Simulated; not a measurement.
# Cu6P2S7Se, PBE: a self-consistent calculation at fixed positions

Program: an electronic-structure code (development build), plane waves with its own PAW datasets. The cell is a crystal's, with a point defect. It was generated, and needn't be a real material.

## Input

Lengths are in Å, energies in eV and positions fractional. Keys for the starting density, mixing and convergence are left out.

```yaml
crystal:
  lattice:
    - [7.42347, 0.136109, 0.070631]
    - [0.118483, 6.565041, -0.151631]
    - [0.058923, -0.145314, 6.098548]
  atoms:
    - { symbol: Cu, position: [0.742617, 0.185243, 0.086051] }
    - { symbol: Cu, position: [0.756556, 0.809276, 0.575443] }
    - { symbol: Cu, position: [0.239304, 0.18466, 0.068794] }
    - { symbol: Cu, position: [0.246462, 0.829012, 0.603844] }
    - { symbol: P, position: [0.986781, 0.329596, 0.613204] }
    - { symbol: P, position: [0.500978, 0.672437, 0.0891] }
    - { symbol: Cu, position: [0.011338, 0.623913, 0.101454] }
    - { symbol: Cu, position: [0.509144, 0.335476, 0.592363] }
    - { symbol: S, position: [0.993723, 0.324644, 0.266779] }
    - { symbol: Se, position: [0.505869, 0.691314, 0.776918] }
    - { symbol: S, position: [0.97415, 0.634709, 0.718295] }
    - { symbol: S, position: [0.499372, 0.358531, 0.241463] }
    - { symbol: S, position: [0.728744, 0.820106, 0.215775] }
    - { symbol: S, position: [0.756736, 0.164317, 0.726467] }
    - { symbol: S, position: [0.260241, 0.837215, 0.203173] }
    - { symbol: S, position: [0.226269, 0.174087, 0.723438] }
kpoints:
  mp_grid: { grid: [3, 3, 3], shift: [0.5, 0.0, 0.0] }
magnetization:
  spin_polarized: false
scf:
  occupations: { method: fermi_dirac, width: 0.0176 }
  lower_state_search: "off"
hamiltonian:
  pseudopotentials: { kind: paw }
  xc: pbe
total_charge: -2
basis:
  ecutwfc: 420
```

## Result

- Free energy: -53029.0714 eV per cell, -3314.3170 eV per atom (its zero depends on the PAW datasets)
- Energy extrapolated to zero smearing: -53029.0663 eV per cell
- Valence electrons: 184
- k-points at the start of the run: 14
- Spin: not polarised

Electrons near each atom are the smooth valence density's integral over a sphere (radii in Å: Cu 1.40, P 1.39, S 1.32, Se 1.40). The spheres may overlap, only waves up to 11 Å⁻¹ are summed, and the values aren't ionic charges.

| Atom | Electrons |
|---|---|
| Cu 1 | 18.78 |
| Cu 2 | 18.90 |
| Cu 3 | 18.81 |
| Cu 4 | 18.55 |
| P 5 | 5.27 |
| P 6 | 5.67 |
| Cu 7 | 18.62 |
| Cu 8 | 18.75 |
| S 9 | 5.64 |
| Se 10 | 15.71 |
| S 11 | 5.67 |
| S 12 | 5.57 |
| S 13 | 5.58 |
| S 14 | 5.60 |
| S 15 | 5.51 |
| S 16 | 5.65 |

Long-wave Fourier components of the smooth valence density, as its integral over the cell times exp(-iG·r), in electrons:

| h k l | d, Å | Re | Im |
|---|---|---|---|
| 1 0 0 | 7.419 | -8.29 | 1.73 |
| 0 1 0 | 6.556 | -0.78 | 5.72 |
| 0 0 1 | 6.093 | 3.34 | 11.2 |
| 1 1 0 | 5.006 | -0.11 | 7.28 |
| 1 -1 0 | 4.825 | 0.03 | -12.7 |
| 1 0 1 | 4.756 | 19.6 | -27.1 |
| 1 0 -1 | 4.662 | 16.1 | 17.7 |
| 0 1 -1 | 4.572 | 17.9 | -23.1 |
| 0 1 1 | 4.361 | -22.5 | -21.2 |
| 1 1 -1 | 3.911 | -22.0 | -16.1 |
| 1 -1 1 | 3.874 | -18.2 | 19.9 |
| 1 1 1 | 3.826 | -0.72 | 7.27 |
| 2 0 0 | 3.709 | -18.0 | -7.37 |
| 1 -1 -1 | 3.697 | -10.3 | -5.17 |

This state isn't known to be the ground state.
